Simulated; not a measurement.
# Mo2Al2B2, r2SCAN: a self-consistent calculation at fixed positions

Program: an electronic-structure code (development build), plane waves with its own PAW datasets. The cell matches entry 4343331 of the Crystallography Open Database, at 1.046 times its volume per atom.

## Input

Lengths are in Å, energies in eV and positions fractional. Keys for the starting density, mixing and convergence are left out.

```yaml
crystal:
  lattice:
    - [3.246907, 0.0, 0.0]
    - [1.623454, -7.065807, 0.0]
    - [0.0, 0.0, -3.140325]
  atoms:
    - { symbol: Mo, position: [0.41052, 0.17896, 0.75] }
    - { symbol: Mo, position: [0.58948, 0.82104, 0.25] }
    - { symbol: Al, position: [0.19849, 0.60302, 0.75] }
    - { symbol: Al, position: [0.80151, 0.39698, 0.25] }
    - { symbol: B, position: [0.9662, 0.0676, 0.25] }
    - { symbol: B, position: [0.0338, 0.9324, 0.75] }
kpoints:
  mp_grid: { grid: [6, 3, 6], shift: [0.0, 0.5, 0.5] }
magnetization:
  spin_polarized: false
scf:
  occupations: { method: fermi_dirac }
  lower_state_search: "off"
hamiltonian:
  pseudopotentials: { kind: paw }
  xc: r2scan
basis:
  ecutwfc: 500
```

## Result

- Free energy: -11331.9580 eV per cell, -1888.6597 eV per atom (its zero depends on the PAW datasets)
- Energy extrapolated to zero smearing: -11331.9323 eV per cell
- Valence electrons: 40
- k-points at the start of the run: 30
- Spin: not polarised

Electrons near each atom are the smooth valence density's integral over a sphere (radii in Å: Mo 1.40, Al 1.40, B 1.15). The spheres may overlap, only waves up to 11 Å⁻¹ are summed, and the values aren't ionic charges.

| Atom | Electrons |
|---|---|
| Mo 1 | 12.89 |
| Mo 2 | 12.89 |
| Al 3 | 2.44 |
| Al 4 | 2.44 |
| B 5 | 3.19 |
| B 6 | 3.19 |

Long-wave Fourier components of the smooth valence density, as its integral over the cell times exp(-iG·r), in electrons:

| h k l | d, Å | Re | Im |
|---|---|---|---|
| 0 1 0 | 7.066 | 11.8 | 0.00 |
| 0 2 0 | 3.533 | -8.57 | 0.00 |
| 1 0 0 | 3.164 | -10.5 | 0.00 |
| 1 1 0 | 3.164 | -10.5 | 0.00 |
| 0 1 1 | 2.870 | 11.7 | 0.00 |
| 0 1 -1 | 2.870 | -11.7 | 0.00 |
| 1 2 0 | 2.673 | 2.96 | 0.00 |
| 1 -1 0 | 2.673 | 2.96 | 0.00 |
| 0 3 0 | 2.355 | -10.4 | 0.00 |
| 0 2 1 | 2.347 | 7.52 | 0.00 |
| 0 2 -1 | 2.347 | -7.52 | 0.00 |
| 1 0 1 | 2.229 | 5.78 | 0.00 |
| 1 0 -1 | 2.229 | -5.78 | 0.00 |
| 1 1 1 | 2.229 | -5.78 | 0.00 |

This state isn't known to be the ground state.
